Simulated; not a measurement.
# SrCrO3, PBE: a self-consistent calculation at fixed positions

Program: an electronic-structure code (development build), plane waves with its own PAW datasets. The cell is a known structure type with other elements put in, at an estimated volume. It was generated, and needn't be a real material.

## Input

Lengths are in Å, energies in eV and positions fractional. Keys for the starting density, mixing and convergence are left out.

```yaml
crystal:
  lattice:
    - [3.98096306, 0.0, 0.0]
    - [0.0, 3.98096306, 0.0]
    - [0.0, 0.0, 3.98096306]
  atoms:
    - { symbol: Sr, position: [0.0, 0.0, 0.0] }
    - { symbol: Cr, position: [0.5, 0.5, 0.5] }
    - { symbol: O, position: [0.0, 0.0, 0.5] }
    - { symbol: O, position: [0.5, 0.0, 0.0] }
    - { symbol: O, position: [0.0, 0.5, 0.0] }
kpoints:
  mp_grid: { grid: [5, 5, 5], shift: [0.5, 0.5, 0.5] }
magnetization:
  spin_polarized: false
scf:
  occupations: { method: fermi_dirac }
  lower_state_search: "off"
hamiltonian:
  pseudopotentials: { kind: paw }
  xc: pbe
basis:
  ecutwfc: 420
```

## Result

- Free energy: -8612.4937 eV per cell, -1722.4987 eV per atom (its zero depends on the PAW datasets)
- Energy extrapolated to zero smearing: -8612.2362 eV per cell
- Valence electrons: 42
- k-points at the start of the run: 10
- Spin: not polarised

Electrons near each atom are the smooth valence density's integral over a sphere (radii in Å: Sr 1.40, Cr 1.40, O 0.95). The spheres may overlap, only waves up to 11 Å⁻¹ are summed, and the values aren't ionic charges.

| Atom | Electrons |
|---|---|
| Sr 1 | 9.63 |
| Cr 2 | 12.41 |
| O 3 | 5.62 |
| O 4 | 5.62 |
| O 5 | 5.62 |

Long-wave Fourier components of the smooth valence density, as its integral over the cell times exp(-iG·r), in electrons:

| h k l | d, Å | Re | Im |
|---|---|---|---|
| 0 0 1 | 3.981 | 0.69 | 0.00 |
| 0 1 0 | 3.981 | 0.69 | 0.00 |
| 1 0 0 | 3.981 | 0.69 | 0.00 |
| 0 1 1 | 2.815 | 8.94 | 0.00 |
| 0 1 -1 | 2.815 | 8.94 | 0.00 |
| 1 0 1 | 2.815 | 8.94 | 0.00 |
| 1 0 -1 | 2.815 | 8.94 | 0.00 |
| 1 1 0 | 2.815 | 8.94 | 0.00 |
| 1 -1 0 | 2.815 | 8.94 | 0.00 |
| 1 1 1 | 2.298 | -15.2 | 0.00 |
| 1 1 -1 | 2.298 | -15.2 | 0.00 |
| 1 -1 1 | 2.298 | -15.2 | 0.00 |
| 1 -1 -1 | 2.298 | -15.2 | 0.00 |
| 0 0 2 | 1.990 | 18.0 | 0.00 |

This state isn't known to be the ground state.
